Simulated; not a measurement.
# Se4Be4, BLYP: a self-consistent calculation at fixed positions

Program: an electronic-structure code (development build), plane waves with its own PAW datasets. The cell is a known structure type with other elements put in, then strained and with its atoms displaced. It was generated, and needn't be a real material.

## Input

Lengths are in Å, energies in eV and positions fractional. Keys for the starting density, mixing and convergence are left out.

```yaml
crystal:
  lattice:
    - [5.138399, 0.0783, 0.126121]
    - [0.0783, 5.235387, 0.140851]
    - [0.126121, 0.140851, 4.756694]
  atoms:
    - { symbol: Se, position: [0.84901, 0.851343, 0.842575] }
    - { symbol: Se, position: [0.653621, 0.181696, 0.338581] }
    - { symbol: Se, position: [0.337132, 0.645554, 0.161435] }
    - { symbol: Se, position: [0.132363, 0.336553, 0.652196] }
    - { symbol: Be, position: [0.143915, 0.122938, 0.157566] }
    - { symbol: Be, position: [0.343828, 0.812202, 0.650921] }
    - { symbol: Be, position: [0.658961, 0.307646, 0.838524] }
    - { symbol: Be, position: [0.84967, 0.632112, 0.349471] }
kpoints:
  mp_grid: { grid: [4, 4, 4], shift: [0.5, 0.5, 0.5] }
magnetization:
  spin_polarized: false
scf:
  occupations: { method: fermi_dirac, width: 0.0273 }
  lower_state_search: "off"
hamiltonian:
  pseudopotentials: { kind: paw }
  xc: blyp
basis:
  ecutwfc: 420
```

## Result

- Free energy: -22288.4571 eV per cell, -2786.0571 eV per atom (its zero depends on the PAW datasets)
- Energy extrapolated to zero smearing: -22288.4570 eV per cell
- Valence electrons: 72
- k-points at the start of the run: 32
- Spin: not polarised

Electrons near each atom are the smooth valence density's integral over a sphere (radii in Å: Se 1.40, Be 1.31). The spheres may overlap, only waves up to 11 Å⁻¹ are summed, and the values aren't ionic charges.

| Atom | Electrons |
|---|---|
| Se 1 | 15.07 |
| Se 2 | 15.10 |
| Se 3 | 15.06 |
| Se 4 | 15.09 |
| Be 5 | 1.37 |
| Be 6 | 1.36 |
| Be 7 | 1.48 |
| Be 8 | 1.41 |

Long-wave Fourier components of the smooth valence density, as its integral over the cell times exp(-iG·r), in electrons:

| h k l | d, Å | Re | Im |
|---|---|---|---|
| 0 1 0 | 5.227 | -1.53 | -2.29 |
| 1 0 0 | 5.132 | 2.48 | 0.64 |
| 0 0 1 | 4.747 | -0.43 | -0.60 |
| 1 1 0 | 3.714 | 3.04 | 19.9 |
| 0 1 1 | 3.615 | 0.50 | 23.8 |
| 1 -1 0 | 3.612 | -1.08 | 19.8 |
| 1 0 1 | 3.575 | -1.75 | 22.2 |
| 0 1 -1 | 3.421 | 2.05 | 17.7 |
| 1 0 -1 | 3.401 | 0.73 | -22.0 |
| 1 1 1 | 3.038 | 9.27 | -22.1 |
| 1 -1 -1 | 2.879 | 9.62 | -22.2 |
| 1 -1 1 | 2.870 | 5.97 | 23.0 |
| 1 1 -1 | 2.824 | 5.28 | 26.3 |
| 0 2 0 | 2.614 | -17.0 | 0.97 |

This state isn't known to be the ground state.
